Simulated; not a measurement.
# As4Zr4, HSE06: a self-consistent calculation at fixed positions

Program: an electronic-structure code (development build), plane waves with its own PAW datasets. The cell is a crystal's, with a point defect. It was generated, and needn't be a real material.

## Input

Lengths are in Å, energies in eV and positions fractional. Keys for the starting density, mixing and convergence are left out.

```yaml
crystal:
  lattice:
    - [1.869265, 3.212771, 0.01113]
    - [-1.844751, 3.198617, 0.01937]
    - [-0.027873, 0.059563, 12.630871]
  atoms:
    - { symbol: As, position: [0.315675, 0.329141, 0.10764] }
    - { symbol: Zr, position: [0.700548, 0.609522, 0.616869] }
    - { symbol: Zr, position: [0.311153, 0.354969, 0.382784] }
    - { symbol: Zr, position: [0.611311, 0.687985, 0.881725] }
    - { symbol: As, position: [0.994823, 0.00274, 0.996496] }
    - { symbol: As, position: [0.976472, 0.034032, 0.497437] }
    - { symbol: Zr, position: [0.66864, 0.674623, 0.2552] }
    - { symbol: As, position: [0.347878, 0.318593, 0.755429] }
kpoints:
  mp_grid: { grid: [3, 3, 1], shift: [0, 0, 0] }
magnetization:
  spin_polarized: false
scf:
  occupations: { method: fermi_dirac, width: 0.0134 }
hamiltonian:
  pseudopotentials: { kind: paw }
  xc: hse06
basis:
  ecutwfc: 420
```

## Result

The hybrid ran on the mesh above. Its free energy and density were then corrected to a 6×6×2 mesh, by adding the change that a PBE run showed between the two meshes.

- Free energy: -36174.4315 eV per cell, -4521.8039 eV per atom (its zero depends on the PAW datasets)
- Valence electrons: 108
- k-points at the start of the run: 5
- Spin: not polarised

Electrons near each atom are the smooth valence density's integral over a sphere (radii in Å: As 1.40, Zr 1.40). The spheres may overlap, only waves up to 11 Å⁻¹ are summed, and the values aren't ionic charges.

| Atom | Electrons |
|---|---|
| As 1 | 14.18 |
| Zr 2 | 10.16 |
| Zr 3 | 10.52 |
| Zr 4 | 10.29 |
| As 5 | 14.52 |
| As 6 | 14.70 |
| Zr 7 | 10.31 |
| As 8 | 14.46 |

Long-wave Fourier components of the smooth valence density, as its integral over the cell times exp(-iG·r), in electrons:

| h k l | d, Å | Re | Im |
|---|---|---|---|
| 0 0 1 | 12.630 | 2.94 | 1.81 |
| 0 0 2 | 6.315 | 9.20 | -0.53 |
| 0 0 3 | 4.210 | -1.15 | -8.01 |
| 1 0 0 | 3.224 | -1.69 | -6.56 |
| 1 1 0 | 3.205 | -1.66 | 5.10 |
| 0 1 0 | 3.203 | -2.70 | -10.7 |
| 0 0 4 | 3.158 | 9.59 | -3.86 |
| 1 0 1 | 3.125 | -6.17 | -9.39 |
| 1 0 -1 | 3.123 | -1.08 | -2.97 |
| 1 1 1 | 3.114 | 0.03 | 5.13 |
| 0 1 1 | 3.111 | 0.41 | -1.16 |
| 1 1 -1 | 3.100 | -4.75 | 1.98 |
| 0 1 -1 | 3.098 | 1.54 | 0.02 |
| 1 0 2 | 2.873 | 24.6 | 2.56 |

This state isn't known to be the ground state.
